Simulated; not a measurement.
# Au3Y, PBE0: a self-consistent calculation at fixed positions

Program: an electronic-structure code (development build), plane waves with its own PAW datasets. The cell is a known structure type with other elements put in, at an estimated volume. It was generated, and needn't be a real material.

## Input

Lengths are in Å, energies in eV and positions fractional. Keys for the starting density, mixing and convergence are left out.

```yaml
crystal:
  lattice:
    - [4.268049, 0.0, 0.0]
    - [0.0, 4.268049, 0.0]
    - [0.0, 0.0, 4.268049]
  atoms:
    - { symbol: Au, position: [0.0, 0.5, 0.5] }
    - { symbol: Au, position: [0.5, 0.0, 0.5] }
    - { symbol: Au, position: [0.5, 0.5, 0.0] }
    - { symbol: "Y", position: [0.0, 0.0, 0.0] }
kpoints:
  mp_grid: { grid: [3, 3, 3], shift: [0, 0, 0] }
magnetization:
  spin_polarized: false
scf:
  occupations: { method: fermi_dirac, width: 0.0474 }
hamiltonian:
  pseudopotentials: { kind: paw }
  xc: pbe0
basis:
  ecutwfc: 420
```

## Result

The hybrid ran on the mesh above. Its free energy and density were then corrected to a 4×4×4 mesh, by adding the change that a PBE run showed between the two meshes.

- Free energy: -43301.3118 eV per cell, -10825.3279 eV per atom (its zero depends on the PAW datasets)
- Valence electrons: 68
- k-points at the start of the run: 4
- Spin: not polarised

Electrons near each atom are the smooth valence density's integral over a sphere (radii in Å: Au 1.40, Y 1.40). The spheres may overlap, only waves up to 11 Å⁻¹ are summed, and the values aren't ionic charges.

| Atom | Electrons |
|---|---|
| Au 1 | 17.91 |
| Au 2 | 17.91 |
| Au 3 | 17.91 |
| Y 4 | 8.82 |

Long-wave Fourier components of the smooth valence density, as the integral over the cell of the density times exp(-iG·r), in electrons:

| h k l | d, Å | Re | Im |
|---|---|---|---|
| 0 0 1 | 4.268 | -7.69 | 0.00 |
| 0 1 0 | 4.268 | -7.69 | 0.00 |
| 1 0 0 | 4.268 | -7.69 | 0.00 |
| 0 1 1 | 3.018 | -6.57 | 0.00 |
| 0 1 -1 | 3.018 | -6.57 | 0.00 |
| 1 0 1 | 3.018 | -6.57 | 0.00 |
| 1 0 -1 | 3.018 | -6.57 | 0.00 |
| 1 1 0 | 3.018 | -6.57 | 0.00 |
| 1 -1 0 | 3.018 | -6.57 | 0.00 |
| 1 1 1 | 2.464 | 32.6 | 0.00 |
| 1 1 -1 | 2.464 | 32.6 | 0.00 |
| 1 -1 1 | 2.464 | 32.6 | 0.00 |
| 1 -1 -1 | 2.464 | 32.6 | 0.00 |
| 0 0 2 | 2.134 | 26.7 | 0.00 |

This state isn't known to be the ground state.
